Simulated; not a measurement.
# TiO4Pr2, PBE: a self-consistent calculation at fixed positions

Program: an electronic-structure code (development build), plane waves with its own PAW datasets. The cell is a known structure type with other elements put in, at an estimated volume. It was generated, and needn't be a real material.

## Input

Lengths are in Å, energies in eV and positions fractional. Keys for the starting density, mixing and convergence are left out.

```yaml
crystal:
  lattice:
    - [0.0, 3.94426768, 0.0]
    - [3.94426768, 0.0, 0.0]
    - [1.97213334, 1.97213334, -6.08043435]
  atoms:
    - { symbol: Ti, position: [0.0, 0.0, 0.0] }
    - { symbol: O, position: [0.5, 0.0, 0.0] }
    - { symbol: O, position: [0.0, 0.5, 0.0] }
    - { symbol: O, position: [0.75, 0.25, 0.5] }
    - { symbol: O, position: [0.25, 0.75, 0.5] }
    - { symbol: Pr, position: [0.3512, 0.3512, 0.2976] }
    - { symbol: Pr, position: [0.6488, 0.6488, 0.7024] }
kpoints:
  mp_grid: { grid: [5, 5, 3], shift: [0.0, 0.0, 0.5] }
magnetization:
  spin_polarized: false
scf:
  occupations: { method: fermi_dirac }
hamiltonian:
  pseudopotentials: { kind: paw }
  xc: pbe
basis:
  ecutwfc: 420
```

## Result

- Free energy: -18648.9486 eV per cell, -2664.1355 eV per atom (its zero depends on the PAW datasets)
- Energy extrapolated to zero smearing: -18648.6363 eV per cell
- Valence electrons: 62
- k-points at the start of the run: 24
- Spin: not polarised

Electrons near each atom are the smooth valence density's integral over a sphere (radii in Å: Ti 1.40, O 0.95, Pr 1.40). The spheres may overlap, only waves up to 11 Å⁻¹ are summed, and the values aren't ionic charges.

| Atom | Electrons |
|---|---|
| Ti 1 | 11.62 |
| O 2 | 5.73 |
| O 3 | 5.73 |
| O 4 | 5.70 |
| O 5 | 5.70 |
| Pr 6 | 10.55 |
| Pr 7 | 10.55 |

Long-wave Fourier components of the smooth valence density, as its integral over the cell times exp(-iG·r), in electrons:

| h k l | d, Å | Re | Im |
|---|---|---|---|
| 0 0 1 | 6.080 | 4.21 | 0.00 |
| 0 1 0 | 3.752 | -0.22 | 0.00 |
| 0 1 1 | 3.752 | -0.22 | 0.00 |
| 1 0 0 | 3.752 | -0.22 | 0.00 |
| 1 0 1 | 3.752 | -0.22 | 0.00 |
| 0 0 2 | 3.040 | 15.9 | 0.00 |
| 0 1 2 | 2.827 | 16.6 | 0.00 |
| 0 1 -1 | 2.827 | 16.6 | 0.00 |
| 1 0 2 | 2.827 | 16.6 | 0.00 |
| 1 0 -1 | 2.827 | 16.6 | 0.00 |
| 1 1 1 | 2.789 | -0.19 | 0.00 |
| 1 -1 0 | 2.789 | -0.19 | 0.00 |
| 1 1 0 | 2.535 | 3.87 | 0.00 |
| 1 1 2 | 2.535 | 3.87 | 0.00 |

This state isn't known to be the ground state.
